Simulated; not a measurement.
# MnFe2Ge, HSE06: a self-consistent calculation at fixed positions

Program: an electronic-structure code (development build), plane waves with its own PAW datasets. The cell is a known structure type with other elements put in, then strained and with its atoms displaced. It was generated, and needn't be a real material.

## Input

Lengths are in Å, energies in eV and positions fractional. Keys for the starting density, mixing and convergence are left out.

```yaml
crystal:
  lattice:
    - [0.00073, 2.856225, 2.861039]
    - [2.859836, -0.000755, 2.862524]
    - [2.856532, 2.854406, 0.002549]
  atoms:
    - { symbol: Mn, position: [0.028319, 0.988372, 0.033047] }
    - { symbol: Fe, position: [0.234594, 0.199476, 0.251341] }
    - { symbol: Fe, position: [0.78503, 0.753151, 0.717485] }
    - { symbol: Ge, position: [0.444039, 0.548033, 0.503869] }
kpoints:
  mp_grid: { grid: [3, 3, 3], shift: [0, 0, 0] }
magnetization:
  spin_polarized: false
scf:
  occupations: { method: gaussian, width: 0.0359 }
hamiltonian:
  pseudopotentials: { kind: paw }
  xc: hse06
basis:
  ecutwfc: 420
```

## Result

The hybrid ran on the mesh above. Its free energy and density were then corrected to a 6×5×6 mesh, by adding the change that a PBE run showed between the two meshes.

- Free energy: -17145.7106 eV per cell, -4286.4276 eV per atom (its zero depends on the PAW datasets)
- Valence electrons: 61
- k-points at the start of the run: 14
- Spin: not polarised

Electrons near each atom are the smooth valence density's integral over a sphere (radii in Å: Mn 1.40, Fe 1.40, Ge 1.40). The spheres may overlap, only waves up to 11 Å⁻¹ are summed, and the values aren't ionic charges.

| Atom | Electrons |
|---|---|
| Mn 1 | 15.14 |
| Fe 2 | 16.46 |
| Fe 3 | 16.32 |
| Ge 4 | 13.67 |

Long-wave Fourier components of the smooth valence density, as the integral over the cell of the density times exp(-iG·r), in electrons:

| h k l | d, Å | Re | Im |
|---|---|---|---|
| 0 1 0 | 3.302 | 5.33 | 4.45 |
| 1 1 1 | 3.301 | -4.96 | -4.66 |
| 1 0 0 | 3.300 | 5.14 | -5.72 |
| 0 0 1 | 3.297 | -1.99 | -2.30 |
| 1 1 0 | 2.861 | -1.60 | -2.46 |
| 0 1 1 | 2.858 | -2.69 | -9.92 |
| 1 0 1 | 2.856 | -4.06 | -1.59 |
| 1 2 1 | 2.023 | 29.1 | 1.34 |
| 2 1 1 | 2.021 | 29.0 | 1.09 |
| 1 -1 0 | 2.021 | 29.5 | -0.95 |
| 0 1 -1 | 2.021 | 30.5 | 0.90 |
| 1 0 -1 | 2.020 | 30.4 | 0.32 |
| 1 1 2 | 2.019 | 30.0 | 0.94 |
| 2 2 1 | 1.725 | 6.58 | -1.08 |

This state isn't known to be the ground state. Spin polarisation was switched off, and a magnetic state may lie much lower.
